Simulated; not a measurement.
# Ce2H2Ge2Co2, PBE: a self-consistent calculation at fixed positions

Program: an electronic-structure code (development build), plane waves with its own PAW datasets. The cell is strained, with displaced atoms. It was generated, and needn't be a real material.

## Input

Lengths are in Å, energies in eV and positions fractional. Keys for the starting density, mixing and convergence are left out.

```yaml
crystal:
  lattice:
    - [3.896865, -0.016735, 0.094098]
    - [-0.016735, 3.867216, -0.065397]
    - [0.18016, -0.12521, 7.825976]
  atoms:
    - { symbol: Ce, position: [0.230208, 0.277586, 0.663959] }
    - { symbol: Ce, position: [0.789017, 0.77306, 0.350975] }
    - { symbol: H, position: [0.238711, 0.803128, 0.51191] }
    - { symbol: H, position: [0.707866, 0.300262, 0.542557] }
    - { symbol: Ge, position: [0.251331, 0.218111, 0.154945] }
    - { symbol: Ge, position: [0.789828, 0.72698, 0.825946] }
    - { symbol: Co, position: [0.774546, 0.16748, 0.020274] }
    - { symbol: Co, position: [0.228341, 0.702989, 0.011508] }
kpoints:
  mp_grid: { grid: [5, 5, 3], shift: [0.5, 0.5, 0.5] }
magnetization:
  spin_polarized: false
scf:
  occupations: { method: fermi_dirac, width: 0.01 }
  lower_state_search: "off"
hamiltonian:
  pseudopotentials: { kind: paw }
  xc: pbe
basis:
  ecutwfc: 420
```

## Result

- Free energy: -32028.2723 eV per cell, -4003.5340 eV per atom (its zero depends on the PAW datasets)
- Energy extrapolated to zero smearing: -32028.2709 eV per cell
- Valence electrons: 88
- k-points at the start of the run: 38
- Spin: not polarised

Electrons near each atom are the smooth valence density's integral over a sphere (radii in Å: Ce 1.40, H 0.66, Ge 1.40, Co 1.39). The spheres may overlap, only waves up to 11 Å⁻¹ are summed, and the values aren't ionic charges.

| Atom | Electrons |
|---|---|
| Ce 1 | 9.49 |
| Ce 2 | 9.36 |
| H 3 | 0.71 |
| H 4 | 0.70 |
| Ge 5 | 13.66 |
| Ge 6 | 13.35 |
| Co 7 | 17.09 |
| Co 8 | 17.05 |

Long-wave Fourier components of the smooth valence density, as its integral over the cell times exp(-iG·r), in electrons:

| h k l | d, Å | Re | Im |
|---|---|---|---|
| 0 0 1 | 7.816 | 32.5 | -1.56 |
| 0 0 2 | 3.908 | 13.5 | -6.98 |
| 1 0 0 | 3.894 | 9.06 | -0.57 |
| 0 1 0 | 3.866 | 3.33 | 1.34 |
| 1 0 1 | 3.552 | -3.69 | -0.21 |
| 0 1 -1 | 3.511 | 11.9 | 5.08 |
| 1 0 -1 | 3.422 | 11.9 | -3.05 |
| 0 1 1 | 3.421 | -5.64 | -5.39 |
| 1 0 2 | 2.825 | -20.3 | 0.32 |
| 0 1 -2 | 2.794 | 27.0 | 2.64 |
| 1 -1 0 | 2.753 | 2.50 | 4.05 |
| 1 1 0 | 2.733 | -1.97 | 9.98 |
| 0 1 2 | 2.705 | -20.9 | -2.52 |
| 1 0 -2 | 2.696 | 22.1 | -3.24 |

This state isn't known to be the ground state.
